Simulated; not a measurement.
# N8, a composed functional: a self-consistent calculation at fixed positions

Program: an electronic-structure code (development build), plane waves with its own PAW datasets. The cell is strained, with displaced atoms. It was generated, and needn't be a real material.

## Input

Lengths are in Å, energies in eV and positions fractional. Keys for the starting density, mixing and convergence are left out.

```yaml
crystal:
  lattice:
    - [5.52749725, -0.061433, -0.01760246]
    - [-0.061433, 5.62450326, -0.07844978]
    - [-0.01760246, -0.07844978, 5.47841995]
  atoms:
    - { symbol: "N", position: [0.05672745, 0.048772, 0.04857075] }
    - { symbol: "N", position: [0.44582081, 0.94816115, 0.55336502] }
    - { symbol: "N", position: [0.56313443, 0.44581936, 0.94344397] }
    - { symbol: "N", position: [0.95021201, 0.560526, 0.44044106] }
    - { symbol: "N", position: [0.93335771, 0.94712983, 0.95009795] }
    - { symbol: "N", position: [0.55965561, 0.05919654, 0.45376582] }
    - { symbol: "N", position: [0.43748542, 0.5606009, 0.06325661] }
    - { symbol: "N", position: [0.04954357, 0.42820257, 0.54646449] }
kpoints:
  mp_grid: { grid: [3, 3, 4], shift: [0.5, 0.0, 0.0] }
magnetization:
  spin_polarized: false
scf:
  occupations: { method: gaussian, width: 0.0575 }
  lower_state_search: "off"
hamiltonian:
  pseudopotentials: { kind: paw }
  xc: { exchange: { rpw86: 0.74, b88: 0.26 }, correlation: vwn5 }
basis:
  ecutwfc: 420
```

## Result

- Free energy: -3154.7503 eV per cell, -394.3438 eV per atom (its zero depends on the PAW datasets)
- Energy extrapolated to zero smearing: -3154.7503 eV per cell
- Valence electrons: 40
- k-points at the start of the run: 19
- Spin: not polarised

Electrons near each atom are the smooth valence density's integral over a sphere (radii in Å: N 1.02). The spheres may overlap, only waves up to 11 Å⁻¹ are summed, and the values aren't ionic charges.

| Atom | Electrons |
|---|---|
| N 1 | 5.85 |
| N 2 | 5.75 |
| N 3 | 5.33 |
| N 4 | 5.49 |
| N 5 | 5.85 |
| N 6 | 5.76 |
| N 7 | 5.33 |
| N 8 | 5.49 |

Long-wave Fourier components of the smooth valence density, as its integral over the cell times exp(-iG·r), in electrons:

| h k l | d, Å | Re | Im |
|---|---|---|---|
| 0 1 0 | 5.622 | 0.40 | -0.20 |
| 1 0 0 | 5.526 | 0.17 | 0.41 |
| 0 0 1 | 5.477 | -0.13 | -0.29 |
| 1 -1 0 | 3.986 | -0.16 | 0.39 |
| 0 1 -1 | 3.980 | -0.40 | 0.03 |
| 1 0 -1 | 3.904 | 0.57 | 0.45 |
| 1 1 0 | 3.898 | 0.02 | 0.04 |
| 1 0 1 | 3.877 | -0.22 | -0.18 |
| 0 1 1 | 3.868 | 0.49 | 1.27 |
| 1 -1 1 | 3.246 | 22.6 | 0.04 |
| 1 1 -1 | 3.213 | 22.1 | 0.15 |
| 1 -1 -1 | 3.200 | 22.2 | -0.09 |
| 1 1 1 | 3.140 | 22.4 | 0.01 |
| 0 2 0 | 2.811 | 18.1 | 0.01 |

This state isn't known to be the ground state.
